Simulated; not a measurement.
# ZnTl3, PBEsol: a self-consistent calculation at fixed positions

Program: an electronic-structure code (development build), plane waves with its own PAW datasets. The cell is a known structure type with other elements put in, at an estimated volume. It was generated, and needn't be a real material.

## Input

Lengths are in Å, energies in eV and positions fractional. Keys for the starting density, mixing and convergence are left out.

```yaml
crystal:
  lattice:
    - [4.568468, 0.0, 0.0]
    - [0.0, 4.568468, 0.0]
    - [0.0, 0.0, 4.568468]
  atoms:
    - { symbol: Zn, position: [0.0, 0.0, 0.0] }
    - { symbol: Tl, position: [0.0, 0.5, 0.5] }
    - { symbol: Tl, position: [0.5, 0.0, 0.5] }
    - { symbol: Tl, position: [0.5, 0.5, 0.0] }
kpoints:
  mp_grid: { grid: [4, 4, 4], shift: [0.0, 0.0, 0.0] }
magnetization:
  spin_polarized: false
scf:
  occupations: { method: fermi_dirac }
  lower_state_search: "off"
hamiltonian:
  pseudopotentials: { kind: paw }
  xc: pbesol
basis:
  ecutwfc: 420
```

## Result

- Free energy: -37167.3812 eV per cell, -9291.8453 eV per atom (its zero depends on the PAW datasets)
- Energy extrapolated to zero smearing: -37167.3570 eV per cell
- Valence electrons: 51
- k-points at the start of the run: 10
- Spin: not polarised

Electrons near each atom are the smooth valence density's integral over a sphere (radii in Å: Zn 1.40, Tl 1.40). The spheres may overlap, only waves up to 11 Å⁻¹ are summed, and the values aren't ionic charges.

| Atom | Electrons |
|---|---|
| Zn 1 | 10.98 |
| Tl 2 | 11.32 |
| Tl 3 | 11.32 |
| Tl 4 | 11.32 |

Long-wave Fourier components of the smooth valence density, as its integral over the cell times exp(-iG·r), in electrons:

| h k l | d, Å | Re | Im |
|---|---|---|---|
| 0 0 1 | 4.569 | 0.48 | 0.00 |
| 0 1 0 | 4.569 | 0.48 | 0.00 |
| 1 0 0 | 4.569 | 0.48 | 0.00 |
| 0 1 1 | 3.230 | 1.30 | 0.00 |
| 0 1 -1 | 3.230 | 1.30 | 0.00 |
| 1 0 1 | 3.230 | 1.30 | 0.00 |
| 1 0 -1 | 3.230 | 1.30 | 0.00 |
| 1 1 0 | 3.230 | 1.30 | 0.00 |
| 1 -1 0 | 3.230 | 1.30 | 0.00 |
| 1 1 1 | 2.638 | 25.5 | 0.00 |
| 1 1 -1 | 2.638 | 25.5 | 0.00 |
| 1 -1 1 | 2.638 | 25.5 | 0.00 |
| 1 -1 -1 | 2.638 | 25.5 | 0.00 |
| 0 0 2 | 2.284 | 21.4 | 0.00 |

This state isn't known to be the ground state.
